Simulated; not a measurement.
# BSHF2, r2SCAN: a self-consistent calculation at fixed positions

Program: an electronic-structure code (development build), plane waves with its own PAW datasets. The system is an isolated atom, molecule or cluster in a periodic box.

## Input

Lengths are in Å, energies in eV and positions fractional. Keys for the starting density, mixing and convergence are left out.

```yaml
crystal:
  lattice:
    - [10.361231, 0.0, 0.0]
    - [0.0, 9.03816, 0.0]
    - [0.0, 0.0, 10.213563]
  atoms:
    - { symbol: B, position: [0.491142866, 0.514659307, 0.426276232] }
    - { symbol: S, position: [0.641673497, 0.58921908, 0.503266059] }
    - { symbol: H, position: [0.502287128, 0.41078092, 0.363507216] }
    - { symbol: F, position: [0.358326503, 0.560916885, 0.444748088] }
    - { symbol: F, position: [0.63307166, 0.481606681, 0.636492784] }
kpoints:
  mp_grid: { grid: [1, 1, 1], shift: [0.0, 0.0, 0.0] }
magnetization:
  spin_polarized: false
scf:
  occupations: { method: fermi_dirac }
  lower_state_search: "off"
hamiltonian:
  pseudopotentials: { kind: paw }
  xc: r2scan
basis:
  ecutwfc: 500
```

## Result

- Free energy: -2696.0893 eV per cell, -539.2179 eV per atom (its zero depends on the PAW datasets)
- Energy extrapolated to zero smearing: -2696.0893 eV per cell
- Valence electrons: 24
- k-points at the start of the run: 1
- Spin: not polarised

Electrons near each atom are the smooth valence density's integral over a sphere (radii in Å: B 1.15, S 1.32, H 0.66, F 0.96). The spheres may overlap, only waves up to 11 Å⁻¹ are summed, and the values aren't ionic charges.

| Atom | Electrons |
|---|---|
| B 1 | 3.53 |
| S 2 | 5.74 |
| H 3 | 0.85 |
| F 4 | 6.74 |
| F 5 | 6.72 |

Long-wave Fourier components of the smooth valence density, as its integral over the cell times exp(-iG·r), in electrons:

| h k l | d, Å | Re | Im |
|---|---|---|---|
| 1 0 0 | 10.361 | -16.0 | 3.89 |
| 0 0 1 | 10.214 | -19.6 | 1.12 |
| 0 1 0 | 9.038 | -21.1 | 4.36 |
| 1 0 1 | 7.274 | 7.22 | -2.51 |
| 1 0 -1 | 7.274 | 18.7 | -1.88 |
| 1 1 0 | 6.811 | 14.7 | -5.71 |
| 1 -1 0 | 6.811 | 13.6 | -0.81 |
| 0 1 1 | 6.769 | 18.1 | -5.74 |
| 0 1 -1 | 6.769 | 16.1 | -3.10 |
| 1 1 1 | 5.667 | -6.79 | 4.43 |
| 1 1 -1 | 5.667 | -16.4 | 4.02 |
| 1 -1 1 | 5.667 | -5.21 | -0.12 |
| 1 -1 -1 | 5.667 | -16.9 | -1.71 |
| 2 0 0 | 5.181 | -0.09 | -4.21 |

This state isn't known to be the ground state.
